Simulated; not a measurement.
# Bi2O4ILa, r2SCAN: a self-consistent calculation at fixed positions

Program: an electronic-structure code (development build), plane waves with its own PAW datasets. The cell is a known structure type with other elements put in, then strained and with its atoms displaced. It was generated, and needn't be a real material.

## Input

Lengths are in Å, energies in eV and positions fractional. Keys for the starting density, mixing and convergence are left out.

```yaml
crystal:
  lattice:
    - [3.898285, 0.03741, 0.00059]
    - [0.03741, 3.852752, -0.022915]
    - [0.001436, -0.055833, 9.508264]
  atoms:
    - { symbol: Bi, position: [0.500474, 0.516797, 0.73889] }
    - { symbol: Bi, position: [0.505695, 0.501003, 0.27244] }
    - { symbol: O, position: [0.506455, 0.997892, 0.85213] }
    - { symbol: O, position: [9.9e-05, 0.49663, 0.852234] }
    - { symbol: O, position: [0.483158, 0.003426, 0.133114] }
    - { symbol: O, position: [0.988192, 0.500145, 0.143129] }
    - { symbol: I, position: [0.003314, 0.999714, 0.503363] }
    - { symbol: La, position: [0.994853, 0.004708, 0.005397] }
kpoints:
  mp_grid: { grid: [5, 5, 2], shift: [0.0, 0.5, 0.5] }
magnetization:
  spin_polarized: false
scf:
  occupations: { method: fermi_dirac }
  lower_state_search: "off"
hamiltonian:
  pseudopotentials: { kind: paw }
  xc: r2scan
basis:
  ecutwfc: 500
```

## Result

- Free energy: -40893.9280 eV per cell, -5111.7410 eV per atom (its zero depends on the PAW datasets)
- Energy extrapolated to zero smearing: -40893.9280 eV per cell
- Valence electrons: 82
- k-points at the start of the run: 25
- Spin: not polarised

Electrons near each atom are the smooth valence density's integral over a sphere (radii in Å: Bi 1.40, O 0.95, I 1.40, La 1.40). The spheres may overlap, only waves up to 11 Å⁻¹ are summed, and the values aren't ionic charges.

| Atom | Electrons |
|---|---|
| Bi 1 | 12.78 |
| Bi 2 | 12.61 |
| O 3 | 5.76 |
| O 4 | 5.75 |
| O 5 | 5.74 |
| O 6 | 5.75 |
| I 7 | 15.16 |
| La 8 | 8.49 |

Long-wave Fourier components of the smooth valence density, as the integral over the cell of the density times exp(-iG·r), in electrons:

| h k l | d, Å | Re | Im |
|---|---|---|---|
| 0 0 1 | 9.508 | 5.51 | 0.60 |
| 0 0 2 | 4.754 | -5.88 | 0.20 |
| 1 0 0 | 3.898 | -1.33 | 0.35 |
| 0 1 0 | 3.852 | -1.31 | 0.78 |
| 1 0 1 | 3.607 | -4.38 | 0.12 |
| 1 0 -1 | 3.606 | -4.46 | 0.62 |
| 0 1 -1 | 3.585 | -3.02 | -0.58 |
| 0 1 1 | 3.555 | -4.89 | -0.11 |
| 0 0 3 | 3.169 | -17.8 | -1.90 |
| 1 0 2 | 3.015 | 28.7 | -2.09 |
| 1 0 -2 | 3.013 | 29.4 | 1.22 |
| 0 1 -2 | 3.010 | 30.1 | 0.92 |
| 0 1 2 | 2.976 | 29.8 | -2.74 |
| 1 1 0 | 2.767 | 9.99 | -1.89 |

This state isn't known to be the ground state.
